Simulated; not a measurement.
# P10La2, r2SCAN: a self-consistent calculation at fixed positions

Program: an electronic-structure code (development build), plane waves with its own PAW datasets. The cell is strained, with displaced atoms. It was generated, and needn't be a real material.

## Input

Lengths are in Å, energies in eV and positions fractional. Keys for the starting density, mixing and convergence are left out.

```yaml
crystal:
  lattice:
    - [5.084589, 0.008278, -0.011029]
    - [0.016391, 9.942007, 0.025673]
    - [-1.545847, 0.011779, 5.573451]
  atoms:
    - { symbol: P, position: [0.223668, 0.250507, 0.601296] }
    - { symbol: P, position: [0.814615, 0.726857, 0.488208] }
    - { symbol: La, position: [0.446793, 0.245163, 0.089446] }
    - { symbol: La, position: [0.536944, 0.730608, 0.849397] }
    - { symbol: P, position: [0.734565, 0.031082, 0.89698] }
    - { symbol: P, position: [0.177333, 0.555909, 0.091583] }
    - { symbol: P, position: [0.166124, 0.955808, 0.104031] }
    - { symbol: P, position: [0.742245, 0.455467, 0.891496] }
    - { symbol: P, position: [0.884759, 0.07439, 0.538372] }
    - { symbol: P, position: [0.142527, 0.596912, 0.466586] }
    - { symbol: P, position: [0.077406, 0.905522, 0.444866] }
    - { symbol: P, position: [0.833641, 0.400579, 0.568274] }
kpoints:
  mp_grid: { grid: [4, 2, 3], shift: [0.0, 0.0, 0.0] }
magnetization:
  spin_polarized: false
scf:
  occupations: { method: fermi_dirac }
  lower_state_search: "off"
hamiltonian:
  pseudopotentials: { kind: paw }
  xc: r2scan
basis:
  ecutwfc: 500
```

## Result

- Free energy: -20126.2015 eV per cell, -1677.1835 eV per atom (its zero depends on the PAW datasets)
- Energy extrapolated to zero smearing: -20126.1737 eV per cell
- Valence electrons: 72
- k-points at the start of the run: 14
- Spin: not polarised

Electrons near each atom are the smooth valence density's integral over a sphere (radii in Å: P 1.39, La 1.40). The spheres may overlap, only waves up to 11 Å⁻¹ are summed, and the values aren't ionic charges.

| Atom | Electrons |
|---|---|
| P 1 | 4.42 |
| P 2 | 4.72 |
| La 3 | 8.14 |
| La 4 | 8.16 |
| P 5 | 4.44 |
| P 6 | 4.44 |
| P 7 | 4.53 |
| P 8 | 4.67 |
| P 9 | 4.62 |
| P 10 | 4.66 |
| P 11 | 4.90 |
| P 12 | 4.48 |

Long-wave Fourier components of the smooth valence density, as its integral over the cell times exp(-iG·r), in electrons:

| h k l | d, Å | Re | Im |
|---|---|---|---|
| 0 1 0 | 9.942 | -0.95 | 1.01 |
| 0 0 1 | 5.570 | 2.32 | 4.85 |
| 0 2 0 | 4.971 | -3.68 | -2.61 |
| 1 0 0 | 4.897 | 0.14 | 0.72 |
| 0 1 1 | 4.870 | -2.97 | -4.30 |
| 0 1 -1 | 4.849 | 2.71 | -0.55 |
| 1 1 0 | 4.401 | 0.28 | 2.16 |
| 1 -1 0 | 4.385 | 3.59 | -2.41 |
| 1 0 -1 | 4.296 | -6.43 | 2.15 |
| 1 1 -1 | 3.943 | -9.86 | 2.10 |
| 1 -1 -1 | 3.943 | 7.40 | -2.21 |
| 0 2 1 | 3.718 | 0.26 | -2.66 |
| 0 2 -1 | 3.699 | -0.31 | 1.77 |
| 1 2 0 | 3.496 | 11.0 | 3.55 |

This state isn't known to be the ground state.
